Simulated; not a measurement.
# Se2I4, PBE: a self-consistent calculation at fixed positions

Program: an electronic-structure code (development build), plane waves with its own PAW datasets. The cell is a known structure type with other elements put in, then strained and with its atoms displaced. It was generated, and needn't be a real material.

## Input

Lengths are in Å, energies in eV and positions fractional. Keys for the starting density, mixing and convergence are left out.

```yaml
crystal:
  lattice:
    - [4.668541, 0.001756, -0.000745]
    - [1.056708, 7.194209, 0.019829]
    - [2.137556, 0.947395, 7.312152]
  atoms:
    - { symbol: Se, position: [0.575639, 0.136816, 0.986434] }
    - { symbol: Se, position: [0.345738, 0.868575, 0.038387] }
    - { symbol: I, position: [0.468448, 0.240741, 0.637415] }
    - { symbol: I, position: [0.558559, 0.792871, 0.36] }
    - { symbol: I, position: [0.171502, 0.299049, 0.228662] }
    - { symbol: I, position: [0.863184, 0.683965, 0.799142] }
kpoints:
  mp_grid: { grid: [4, 3, 3], shift: [0.0, 0.5, 0.5] }
magnetization:
  spin_polarized: false
scf:
  occupations: { method: fermi_dirac }
  lower_state_search: "off"
hamiltonian:
  pseudopotentials: { kind: paw }
  xc: pbe
basis:
  ecutwfc: 420
```

## Result

- Free energy: -40988.0646 eV per cell, -6831.3441 eV per atom (its zero depends on the PAW datasets)
- Energy extrapolated to zero smearing: -40987.9481 eV per cell
- Valence electrons: 100
- k-points at the start of the run: 19
- Spin: not polarised

Electrons near each atom are the smooth valence density's integral over a sphere (radii in Å: Se 1.40, I 1.40). The spheres may overlap, only waves up to 11 Å⁻¹ are summed, and the values aren't ionic charges.

| Atom | Electrons |
|---|---|
| Se 1 | 14.91 |
| Se 2 | 14.81 |
| I 3 | 14.98 |
| I 4 | 14.96 |
| I 5 | 15.02 |
| I 6 | 14.96 |

Long-wave Fourier components of the smooth valence density, as its integral over the cell times exp(-iG·r), in electrons:

| h k l | d, Å | Re | Im |
|---|---|---|---|
| 0 0 1 | 7.310 | 15.8 | -2.93 |
| 0 1 0 | 7.132 | 13.7 | -1.35 |
| 0 1 1 | 5.476 | 11.7 | -2.90 |
| 0 1 -1 | 4.800 | 13.4 | 6.76 |
| 1 0 0 | 4.459 | -29.2 | -4.23 |
| 1 0 1 | 4.343 | -17.2 | -1.85 |
| 1 1 1 | 4.048 | -25.3 | 2.73 |
| 1 1 0 | 3.974 | -34.4 | 3.28 |
| 0 0 2 | 3.655 | -2.45 | -0.01 |
| 1 -1 0 | 3.614 | -6.86 | -8.32 |
| 0 2 0 | 3.566 | -41.0 | 2.79 |
| 1 -1 1 | 3.444 | 13.6 | -8.81 |
| 0 1 2 | 3.441 | -4.32 | -1.26 |
| 1 0 -1 | 3.430 | 15.9 | -5.98 |

This state isn't known to be the ground state.
